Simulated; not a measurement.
# Er2Cs2Cd2Se6, a composed functional: a self-consistent calculation at fixed positions

Program: an electronic-structure code (development build), plane waves with its own PAW datasets. The cell is a known structure type with other elements put in, then strained and with its atoms displaced. It was generated, and needn't be a real material.

## Input

Lengths are in Å, energies in eV and positions fractional. Keys for the starting density, mixing and convergence are left out.

```yaml
crystal:
  lattice:
    - [4.174115, 0.139942, 0.060657]
    - [1.825982, -7.912405, 0.024447]
    - [-0.158479, -0.008238, -11.529223]
  atoms:
    - { symbol: Er, position: [0.053726, 0.997736, 0.963117] }
    - { symbol: Er, position: [0.000868, 0.014343, 0.530888] }
    - { symbol: Cs, position: [0.695528, 0.49501, 0.750428] }
    - { symbol: Cs, position: [0.275379, 0.505265, 0.234888] }
    - { symbol: Cd, position: [0.464516, 0.057414, 0.749756] }
    - { symbol: Cd, position: [0.489893, 0.937963, 0.223013] }
    - { symbol: Se, position: [0.355901, 0.213153, 0.96552] }
    - { symbol: Se, position: [0.600692, 0.758032, 0.461563] }
    - { symbol: Se, position: [0.682285, 0.741372, 0.056526] }
    - { symbol: Se, position: [0.288044, 0.243074, 0.574325] }
    - { symbol: Se, position: [0.083056, 0.868308, 0.729809] }
    - { symbol: Se, position: [0.992208, 0.111773, 0.244274] }
kpoints:
  mp_grid: { grid: [5, 3, 2], shift: [0.5, 0.0, 0.5] }
magnetization:
  spin_polarized: false
scf:
  occupations: { method: fermi_dirac, width: 0.0147 }
  lower_state_search: "off"
hamiltonian:
  pseudopotentials: { kind: paw }
  xc: { exchange: { b88: 0.63, rpbe: 0.37 }, correlation: pbe }
basis:
  ecutwfc: 420
```

## Result

- Free energy: -85018.7908 eV per cell, -7084.8992 eV per atom (its zero depends on the PAW datasets)
- Energy extrapolated to zero smearing: -85018.7567 eV per cell
- Valence electrons: 198
- k-points at the start of the run: 15
- Spin: not polarised

Electrons near each atom are the smooth valence density's integral over a sphere (radii in Å: Er 1.40, Cs 1.40, Cd 1.40, Se 1.40). The spheres may overlap, only waves up to 11 Å⁻¹ are summed, and the values aren't ionic charges.

| Atom | Electrons |
|---|---|
| Er 1 | 20.13 |
| Er 2 | 20.13 |
| Cs 3 | 6.70 |
| Cs 4 | 6.70 |
| Cd 5 | 18.93 |
| Cd 6 | 18.92 |
| Se 7 | 15.20 |
| Se 8 | 14.89 |
| Se 9 | 15.03 |
| Se 10 | 15.22 |
| Se 11 | 15.27 |
| Se 12 | 15.16 |

Long-wave Fourier components of the smooth valence density, as its integral over the cell times exp(-iG·r), in electrons:

| h k l | d, Å | Re | Im |
|---|---|---|---|
| 0 0 1 | 11.526 | 3.23 | 10.3 |
| 0 1 0 | 7.969 | 86.3 | 0.77 |
| 0 1 1 | 6.555 | 14.5 | 8.57 |
| 0 1 -1 | 6.555 | -9.59 | -8.32 |
| 0 0 2 | 5.763 | 4.96 | -18.6 |
| 0 1 2 | 4.670 | -2.12 | -4.26 |
| 0 1 -2 | 4.670 | -3.04 | 4.35 |
| 1 0 0 | 4.098 | -3.13 | -19.7 |
| 0 2 0 | 3.985 | 17.2 | -8.69 |
| 1 1 0 | 3.967 | -15.4 | -23.4 |
| 1 0 -1 | 3.895 | -19.9 | -5.87 |
| 0 0 3 | 3.842 | -1.95 | 19.3 |
| 1 0 1 | 3.827 | 10.8 | 5.39 |
| 1 1 -1 | 3.782 | 9.53 | -3.73 |

This state isn't known to be the ground state.
